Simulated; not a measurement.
# Au2CeAl3, PBE: a self-consistent calculation at fixed positions

Program: an electronic-structure code (development build), plane waves with its own PAW datasets. The cell is a known structure type with other elements put in, at an estimated volume. It was generated, and needn't be a real material.

## Input

Lengths are in Å, energies in eV and positions fractional. Keys for the starting density, mixing and convergence are left out.

```yaml
crystal:
  lattice:
    - [2.786405, 4.826193, 0.0]
    - [-2.786405, 4.826193, 0.0]
    - [0.0, 0.0, 4.32362]
  atoms:
    - { symbol: Au, position: [0.3333, 0.3334, 0.0] }
    - { symbol: Au, position: [0.6666, 0.6667, 0.0] }
    - { symbol: Ce, position: [0.0, 0.0, 0.0] }
    - { symbol: Al, position: [0.5, 0.5, 0.5] }
    - { symbol: Al, position: [0.5, 0.0, 0.5] }
    - { symbol: Al, position: [0.0, 0.5, 0.5] }
kpoints:
  mp_grid: { grid: [4, 4, 4], shift: [0.0, 0.0, 0.0] }
magnetization:
  spin_polarized: false
scf:
  occupations: { method: methfessel_paxton, width: 0.0802 }
  lower_state_search: "off"
hamiltonian:
  pseudopotentials: { kind: paw }
  xc: pbe
basis:
  ecutwfc: 420
```

## Result

- Free energy: -34490.3588 eV per cell, -5748.3931 eV per atom (its zero depends on the PAW datasets)
- Energy extrapolated to zero smearing: -34490.3572 eV per cell
- Valence electrons: 59
- k-points at the start of the run: 21
- Spin: not polarised

Electrons near each atom are the smooth valence density's integral over a sphere (radii in Å: Au 1.40, Ce 1.40, Al 1.40). The spheres may overlap, only waves up to 11 Å⁻¹ are summed, and the values aren't ionic charges.

| Atom | Electrons |
|---|---|
| Au 1 | 18.03 |
| Au 2 | 18.03 |
| Ce 3 | 9.28 |
| Al 4 | 2.21 |
| Al 5 | 2.21 |
| Al 6 | 2.21 |

Long-wave Fourier components of the smooth valence density, as its integral over the cell times exp(-iG·r), in electrons:

| h k l | d, Å | Re | Im |
|---|---|---|---|
| 0 1 0 | 4.826 | -9.19 | 0.00 |
| 1 0 0 | 4.826 | -9.19 | 0.00 |
| 1 1 0 | 4.826 | -9.18 | 0.00 |
| 0 0 1 | 4.324 | 32.9 | 0.00 |
| 0 1 1 | 3.220 | -6.69 | 0.00 |
| 0 1 -1 | 3.220 | -6.69 | 0.00 |
| 1 0 1 | 3.220 | -6.69 | 0.00 |
| 1 0 -1 | 3.220 | -6.69 | 0.00 |
| 1 1 1 | 3.220 | -6.68 | 0.00 |
| 1 1 -1 | 3.220 | -6.68 | 0.00 |
| 1 -1 0 | 2.786 | 25.4 | 0.01 |
| 1 2 0 | 2.786 | 25.4 | -0.01 |
| 2 1 0 | 2.786 | 25.4 | 0.01 |
| 0 2 0 | 2.413 | -6.25 | 0.01 |

This state isn't known to be the ground state.
